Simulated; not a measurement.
# Tl2Ti2P2S9Se, r2SCAN: a self-consistent calculation at fixed positions

Program: an electronic-structure code (development build), plane waves with its own PAW datasets. The cell is a crystal's, with a point defect. It was generated, and needn't be a real material.

## Input

Lengths are in Å, energies in eV and positions fractional. Keys for the starting density, mixing and convergence are left out.

```yaml
crystal:
  lattice:
    - [6.434728, -0.029128, 0.050755]
    - [-0.277371, 7.011034, 0.074973]
    - [-1.154572, -2.453499, 8.720211]
  atoms:
    - { symbol: Tl, position: [0.278236, 0.313901, 0.538474] }
    - { symbol: Tl, position: [0.725011, 0.686968, 0.447267] }
    - { symbol: Ti, position: [0.507027, 0.268662, 0.999129] }
    - { symbol: Ti, position: [0.486074, 0.724664, 0.997888] }
    - { symbol: P, position: [0.731049, 0.116405, 0.274226] }
    - { symbol: P, position: [0.272934, 0.898268, 0.728616] }
    - { symbol: S, position: [0.407691, 0.069022, 0.180167] }
    - { symbol: S, position: [0.602073, 0.940278, 0.819753] }
    - { symbol: S, position: [0.334894, 0.546174, 0.142238] }
    - { symbol: S, position: [0.671242, 0.457063, 0.873321] }
    - { symbol: S, position: [0.850764, 0.307774, 0.180046] }
    - { symbol: S, position: [0.16512, 0.696176, 0.827927] }
    - { symbol: Se, position: [0.169845, 0.164677, 0.827183] }
    - { symbol: S, position: [0.839739, 0.837743, 0.179856] }
    - { symbol: S, position: [0.779418, 0.190673, 0.506825] }
    - { symbol: S, position: [0.231112, 0.81435, 0.497094] }
kpoints:
  mp_grid: { grid: [3, 3, 2], shift: [0.0, 0.0, 0.0] }
magnetization:
  spin_polarized: false
scf:
  occupations: { method: methfessel_paxton, width: 0.0464 }
  lower_state_search: "off"
hamiltonian:
  pseudopotentials: { kind: paw }
  xc: r2scan
total_charge: 1
basis:
  ecutwfc: 500
```

## Result

- Free energy: -43091.8012 eV per cell, -2693.2376 eV per atom (its zero depends on the PAW datasets)
- Energy extrapolated to zero smearing: -43091.8005 eV per cell
- Valence electrons: 129
- k-points at the start of the run: 10
- Spin: not polarised

Electrons near each atom are the smooth valence density's integral over a sphere (radii in Å: Tl 1.40, Ti 1.40, P 1.39, S 1.32, Se 1.40). The spheres may overlap, only waves up to 11 Å⁻¹ are summed, and the values aren't ionic charges.

| Atom | Electrons |
|---|---|
| Tl 1 | 11.09 |
| Tl 2 | 11.08 |
| Ti 3 | 10.94 |
| Ti 4 | 10.87 |
| P 5 | 5.57 |
| P 6 | 5.68 |
| S 7 | 5.39 |
| S 8 | 5.36 |
| S 9 | 5.28 |
| S 10 | 5.31 |
| S 11 | 5.51 |
| S 12 | 5.48 |
| Se 13 | 15.30 |
| S 14 | 5.31 |
| S 15 | 5.33 |
| S 16 | 5.33 |

Long-wave Fourier components of the smooth valence density, as its integral over the cell times exp(-iG·r), in electrons:

| h k l | d, Å | Re | Im |
|---|---|---|---|
| 0 0 1 | 8.756 | 13.4 | 7.33 |
| 0 1 0 | 6.768 | 4.58 | -8.74 |
| 1 0 0 | 6.371 | -21.8 | -8.83 |
| 0 1 -1 | 6.192 | -4.96 | -8.88 |
| 1 0 -1 | 5.513 | -40.5 | -7.64 |
| 1 0 1 | 4.853 | 4.93 | -0.53 |
| 1 -1 0 | 4.828 | 15.3 | -0.39 |
| 0 1 1 | 4.785 | 7.70 | 1.54 |
| 1 1 -1 | 4.495 | -3.08 | 0.04 |
| 1 1 0 | 4.471 | -6.67 | -7.88 |
| 1 -1 1 | 4.388 | -0.36 | 6.59 |
| 0 0 2 | 4.378 | 15.4 | 9.61 |
| 0 1 -2 | 4.210 | -13.6 | 0.40 |
| 1 -1 -1 | 4.084 | -8.33 | -7.51 |

This state isn't known to be the ground state.
